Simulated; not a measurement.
# Pr2B2Os6, PBE: a self-consistent calculation at fixed positions

Program: an electronic-structure code (development build), plane waves with its own PAW datasets. The cell is a known structure type with other elements put in, at an estimated volume. It was generated, and needn't be a real material.

## Input

Lengths are in Å, energies in eV and positions fractional. Keys for the starting density, mixing and convergence are left out.

```yaml
crystal:
  lattice:
    - [4.193377, 0.0, 4.193377]
    - [0.0, 4.193377, 0.0]
    - [4.193377, 0.0, -4.193377]
  atoms:
    - { symbol: Pr, position: [0.0, 0.0, 0.0] }
    - { symbol: Pr, position: [0.5, 0.0, 0.5] }
    - { symbol: B, position: [0.0, 0.5, 0.5] }
    - { symbol: B, position: [0.5, 0.5, 0.0] }
    - { symbol: Os, position: [0.25, 0.5, 0.75] }
    - { symbol: Os, position: [0.75, 0.5, 0.25] }
    - { symbol: Os, position: [0.0, 0.0, 0.5] }
    - { symbol: Os, position: [0.5, 0.0, 0.0] }
    - { symbol: Os, position: [0.25, 0.5, 0.25] }
    - { symbol: Os, position: [0.75, 0.5, 0.75] }
kpoints:
  mp_grid: { grid: [3, 4, 3], shift: [0.5, 0.5, 0.5] }
magnetization:
  spin_polarized: true
scf:
  occupations: { method: gaussian, width: 0.0905 }
hamiltonian:
  pseudopotentials: { kind: paw }
  xc: pbe
basis:
  ecutwfc: 420
```

## Result

- Free energy: -82489.1639 eV per cell, -8248.9164 eV per atom (its zero depends on the PAW datasets)
- Energy extrapolated to zero smearing: -82489.1367 eV per cell
- Valence electrons: 128
- k-points at the start of the run: 6
- Spin: collinear
- Total spin moment of the cell: about 1.0 μB

Electrons near each atom are the smooth valence density's integral over a sphere (radii in Å: Pr 1.40, B 1.15, Os 1.40). The spheres may overlap, only waves up to 11 Å⁻¹ are summed, and the values aren't ionic charges. The spin moments are the program's own, from other spheres that don't overlap.

| Atom | Electrons | Spin moment, μB |
|---|---|---|
| Pr 1 | 10.74 | 1.10 |
| Pr 2 | 10.74 | 1.10 |
| B 3 | 3.83 | 0.00 |
| B 4 | 3.83 | 0.00 |
| Os 5 | 15.06 | -0.14 |
| Os 6 | 15.06 | -0.14 |
| Os 7 | 15.06 | -0.16 |
| Os 8 | 15.06 | -0.16 |
| Os 9 | 15.06 | -0.14 |
| Os 10 | 15.06 | -0.14 |

Long-wave Fourier components of the smooth valence density, as its integral over the cell times exp(-iG·r), in electrons:

| h k l | d, Å | Re | Im |
|---|---|---|---|
| 0 1 0 | 4.193 | -11.1 | 0.00 |
| 1 0 1 | 4.193 | -11.2 | 0.00 |
| 1 0 -1 | 4.193 | -11.2 | 0.00 |
| 0 0 2 | 2.965 | -4.29 | 0.00 |
| 1 1 1 | 2.965 | -4.30 | 0.00 |
| 1 1 -1 | 2.965 | -4.30 | 0.00 |
| 1 -1 1 | 2.965 | -4.30 | 0.00 |
| 1 -1 -1 | 2.965 | -4.30 | 0.00 |
| 2 0 0 | 2.965 | -4.29 | 0.00 |
| 0 1 2 | 2.421 | 47.3 | 0.00 |
| 0 1 -2 | 2.421 | 47.3 | 0.00 |
| 2 1 0 | 2.421 | 47.3 | 0.00 |
| 2 -1 0 | 2.421 | 47.3 | 0.00 |
| 0 2 0 | 2.097 | 39.7 | 0.00 |

This state isn't known to be the ground state. An open f shell has many self-consistent states, and a run often ends in a higher one.
